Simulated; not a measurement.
# SnLuPd, PBEsol: a self-consistent calculation at fixed positions

Program: an electronic-structure code (development build), plane waves with its own PAW datasets. The cell is a known structure type with other elements put in, at an estimated volume. It was generated, and needn't be a real material.

## Input

Lengths are in Å, energies in eV and positions fractional. Keys for the starting density, mixing and convergence are left out.

```yaml
crystal:
  lattice:
    - [0.0, 3.175318, 3.175318]
    - [3.175318, 0.0, 3.175318]
    - [3.175318, 3.175318, 0.0]
  atoms:
    - { symbol: Sn, position: [0.0, 0.0, 0.0] }
    - { symbol: Lu, position: [0.5, 0.5, 0.5] }
    - { symbol: Pd, position: [0.25, 0.25, 0.25] }
kpoints:
  mp_grid: { grid: [5, 5, 5], shift: [0.0, 0.0, 0.0] }
magnetization:
  spin_polarized: false
scf:
  occupations: { method: gaussian, width: 0.0525 }
  lower_state_search: "off"
hamiltonian:
  pseudopotentials: { kind: paw }
  xc: pbesol
basis:
  ecutwfc: 420
```

## Result

- Free energy: -27470.4080 eV per cell, -9156.8027 eV per atom (its zero depends on the PAW datasets)
- Energy extrapolated to zero smearing: -27470.4061 eV per cell
- Valence electrons: 57
- k-points at the start of the run: 10
- Spin: not polarised

Electrons near each atom are the smooth valence density's integral over a sphere (radii in Å: Sn 1.40, Lu 1.40, Pd 1.40). The spheres may overlap, only waves up to 11 Å⁻¹ are summed, and the values aren't ionic charges.

| Atom | Electrons |
|---|---|
| Sn 1 | 12.46 |
| Lu 2 | 23.02 |
| Pd 3 | 17.60 |

Long-wave Fourier components of the smooth valence density, as the integral over the cell of the density times exp(-iG·r), in electrons:

| h k l | d, Å | Re | Im |
|---|---|---|---|
| 0 0 1 | 3.667 | -9.51 | -13.4 |
| 0 1 0 | 3.667 | -9.51 | -13.4 |
| 1 0 0 | 3.667 | -9.51 | -13.4 |
| 1 1 1 | 3.667 | -9.51 | 13.4 |
| 0 1 1 | 3.175 | 14.1 | 0.00 |
| 1 0 1 | 3.175 | 14.1 | 0.00 |
| 1 1 0 | 3.175 | 14.1 | 0.00 |
| 0 1 -1 | 2.245 | 28.6 | 0.00 |
| 1 0 -1 | 2.245 | 28.6 | 0.00 |
| 1 1 2 | 2.245 | 28.6 | 0.00 |
| 1 -1 0 | 2.245 | 28.6 | 0.00 |
| 1 2 1 | 2.245 | 28.6 | 0.00 |
| 2 1 1 | 2.245 | 28.6 | 0.00 |
| 0 1 2 | 1.915 | -7.11 | 6.78 |

This state isn't known to be the ground state.
